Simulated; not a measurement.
# Ir8Sb8S8, r2SCAN +U: a self-consistent calculation at fixed positions

Program: an electronic-structure code (development build), plane waves with its own PAW datasets. The cell is strained, with displaced atoms. It was generated, and needn't be a real material.

## Input

Lengths are in Å, energies in eV and positions fractional. Keys for the starting density, mixing and convergence are left out.

```yaml
crystal:
  lattice:
    - [6.073812, -0.061981, -6.00339]
    - [0.031179, 5.893016, 0.09316]
    - [5.953851, 0.124338, 5.883429]
  atoms:
    - { symbol: Ir, position: [0.492737, 0.265325, 0.502295] }
    - { symbol: Ir, position: [0.994484, 0.264052, 0.99826] }
    - { symbol: Ir, position: [0.253188, 0.743127, 0.752642] }
    - { symbol: Ir, position: [0.750408, 0.734842, 0.263036] }
    - { symbol: Ir, position: [0.001141, 0.251723, 0.511758] }
    - { symbol: Ir, position: [0.496109, 0.259659, 0.001164] }
    - { symbol: Ir, position: [0.239218, 0.729539, 0.244599] }
    - { symbol: Ir, position: [0.746328, 0.729654, 0.747549] }
    - { symbol: Sb, position: [4.4e-05, 0.622752, 0.381504] }
    - { symbol: Sb, position: [0.503299, 0.633742, 0.870132] }
    - { symbol: Sb, position: [0.369593, 0.386163, 0.256861] }
    - { symbol: Sb, position: [0.866943, 0.368672, 0.750714] }
    - { symbol: Sb, position: [0.122617, 0.63272, 0.011265] }
    - { symbol: Sb, position: [0.616036, 0.638028, 0.494687] }
    - { symbol: Sb, position: [0.237982, 0.375056, 0.619212] }
    - { symbol: Sb, position: [0.748397, 0.380954, 0.133576] }
    - { symbol: S, position: [0.00736, 0.871886, 0.61725] }
    - { symbol: S, position: [0.501359, 0.877466, 0.116674] }
    - { symbol: S, position: [0.128957, 0.116878, 0.251819] }
    - { symbol: S, position: [0.619486, 0.123048, 0.748401] }
    - { symbol: S, position: [0.376284, 0.86277, 0.502247] }
    - { symbol: S, position: [0.876449, 0.875289, 0.999453] }
    - { symbol: S, position: [0.248418, 0.116581, 0.871258] }
    - { symbol: S, position: [0.749623, 0.119941, 0.373363] }
kpoints:
  mp_grid: { grid: [2, 3, 2], shift: [0.5, 0.0, 0.0] }
magnetization:
  spin_polarized: false
scf:
  occupations: { method: fermi_dirac }
  lower_state_search: "off"
hamiltonian:
  pseudopotentials: { kind: paw }
  xc: r2scan
  hubbard:
    projectors: all-electron-ortho-atomic
    sites: [{ species: Ir, l: d, u_eff: 0.85 }]
basis:
  ecutwfc: 500
```

## Result

- Free energy: -154831.5043 eV per cell, -6451.3127 eV per atom (its zero depends on the PAW datasets)
- Energy extrapolated to zero smearing: -154831.5036 eV per cell
- Valence electrons: 304
- k-points at the start of the run: 6
- Spin: not polarised

Electrons near each atom are the smooth valence density's integral over a sphere (radii in Å: Ir 1.40, Sb 1.40, S 1.32). The spheres may overlap, only waves up to 11 Å⁻¹ are summed, and the values aren't ionic charges.

| Atom | Electrons |
|---|---|
| Ir 1 | 16.44 |
| Ir 2 | 16.41 |
| Ir 3 | 16.46 |
| Ir 4 | 16.59 |
| Ir 5 | 16.59 |
| Ir 6 | 16.36 |
| Ir 7 | 16.68 |
| Ir 8 | 16.49 |
| Sb 9 | 13.66 |
| Sb 10 | 13.65 |
| Sb 11 | 13.66 |
| Sb 12 | 13.66 |
| Sb 13 | 13.71 |
| Sb 14 | 13.76 |
| Sb 15 | 13.62 |
| Sb 16 | 13.54 |
| S 17 | 5.51 |
| S 18 | 5.43 |
| S 19 | 5.43 |
| S 20 | 5.45 |
| S 21 | 5.50 |
| S 22 | 5.43 |
| S 23 | 5.44 |
| S 24 | 5.44 |

Eigenvalues of the Hubbard occupation matrices (for one spin):

- Ir 1 5d: 0.66 0.66 0.91 0.92 0.93
- Ir 2 5d: 0.65 0.66 0.91 0.92 0.93
- Ir 3 5d: 0.65 0.65 0.92 0.92 0.93
- Ir 4 5d: 0.66 0.67 0.91 0.92 0.93
- Ir 5 5d: 0.66 0.67 0.91 0.91 0.93
- Ir 6 5d: 0.64 0.65 0.91 0.92 0.93
- Ir 7 5d: 0.67 0.68 0.91 0.92 0.93
- Ir 8 5d: 0.66 0.67 0.92 0.92 0.93

Long-wave Fourier components of the smooth valence density, as the integral over the cell of the density times exp(-iG·r), in electrons:

| h k l | d, Å | Re | Im |
|---|---|---|---|
| 1 0 0 | 8.539 | 0.58 | -1.02 |
| 0 0 1 | 8.367 | -2.93 | 0.11 |
| 1 0 1 | 6.013 | -0.81 | -1.08 |
| 1 0 -1 | 5.940 | 0.76 | 1.26 |
| 0 1 0 | 5.891 | -53.2 | 2.66 |
| 0 1 1 | 4.886 | 2.84 | 2.97 |
| 1 -1 0 | 4.883 | 0.24 | 1.25 |
| 1 1 0 | 4.815 | 0.47 | -1.99 |
| 0 1 -1 | 4.750 | -0.83 | -3.10 |
| 2 0 0 | 4.269 | 0.05 | -2.12 |
| 1 -1 -1 | 4.250 | -3.52 | -2.04 |
| 1 1 1 | 4.231 | 35.9 | -0.59 |
| 1 -1 1 | 4.185 | -33.5 | -3.43 |
| 0 0 2 | 4.184 | 0.33 | -0.65 |

This state isn't known to be the ground state.
